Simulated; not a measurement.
# C2PtRb2, a composed functional: a self-consistent calculation at fixed positions

Program: an electronic-structure code (development build), plane waves with its own PAW datasets. The cell is strained, with displaced atoms. It was generated, and needn't be a real material.

## Input

Lengths are in Å, energies in eV and positions fractional. Keys for the starting density, mixing and convergence are left out.

```yaml
crystal:
  lattice:
    - [5.296821, 0.04248, 0.114055]
    - [-2.611622, 4.647436, -0.019602]
    - [0.11099, 0.042054, 5.233668]
  atoms:
    - { symbol: C, position: [0.000101, 0.997938, 0.382666] }
    - { symbol: C, position: [0.010177, 0.00337, 0.615931] }
    - { symbol: Pt, position: [0.005239, 0.005104, 0.980671] }
    - { symbol: Rb, position: [0.341249, 0.651998, 0.280035] }
    - { symbol: Rb, position: [0.680535, 0.335279, 0.708202] }
kpoints:
  mp_grid: { grid: [4, 4, 4], shift: [0.0, 0.0, 0.5] }
magnetization:
  spin_polarized: false
scf:
  occupations: { method: fermi_dirac }
  lower_state_search: "off"
hamiltonian:
  pseudopotentials: { kind: paw }
  xc: { exchange: rpbe, correlation: lyp }
basis:
  ecutwfc: 420
```

## Result

- Free energy: -19575.5105 eV per cell, -3915.1021 eV per atom (its zero depends on the PAW datasets)
- Energy extrapolated to zero smearing: -19575.5105 eV per cell
- Valence electrons: 44
- k-points at the start of the run: 32
- Spin: not polarised

Electrons near each atom are the smooth valence density's integral over a sphere (radii in Å: C 1.06, Pt 1.40, Rb 1.40). The spheres may overlap, only waves up to 11 Å⁻¹ are summed, and the values aren't ionic charges.

| Atom | Electrons |
|---|---|
| C 1 | 4.38 |
| C 2 | 4.53 |
| Pt 3 | 17.26 |
| Rb 4 | 7.48 |
| Rb 5 | 7.48 |

Long-wave Fourier components of the smooth valence density, as its integral over the cell times exp(-iG·r), in electrons:

| h k l | d, Å | Re | Im |
|---|---|---|---|
| 0 0 1 | 5.230 | 7.07 | 1.71 |
| 0 1 0 | 4.668 | 14.4 | -0.77 |
| 1 0 0 | 4.635 | 15.1 | -0.28 |
| 1 -1 0 | 4.574 | 15.2 | 0.43 |
| 1 0 1 | 3.549 | 0.88 | 1.44 |
| 0 1 1 | 3.510 | 17.7 | 1.82 |
| 1 -1 1 | 3.494 | 17.8 | 0.91 |
| 0 1 -1 | 3.456 | 1.13 | -1.85 |
| 1 -1 -1 | 3.394 | 0.71 | -0.28 |
| 1 0 -1 | 3.394 | 17.1 | -2.69 |
| 1 1 0 | 2.701 | 20.9 | -0.98 |
| 1 -2 0 | 2.665 | 20.5 | -0.82 |
| 2 -1 0 | 2.646 | 20.3 | -1.77 |
| 0 0 2 | 2.615 | 3.60 | 1.91 |

This state isn't known to be the ground state.
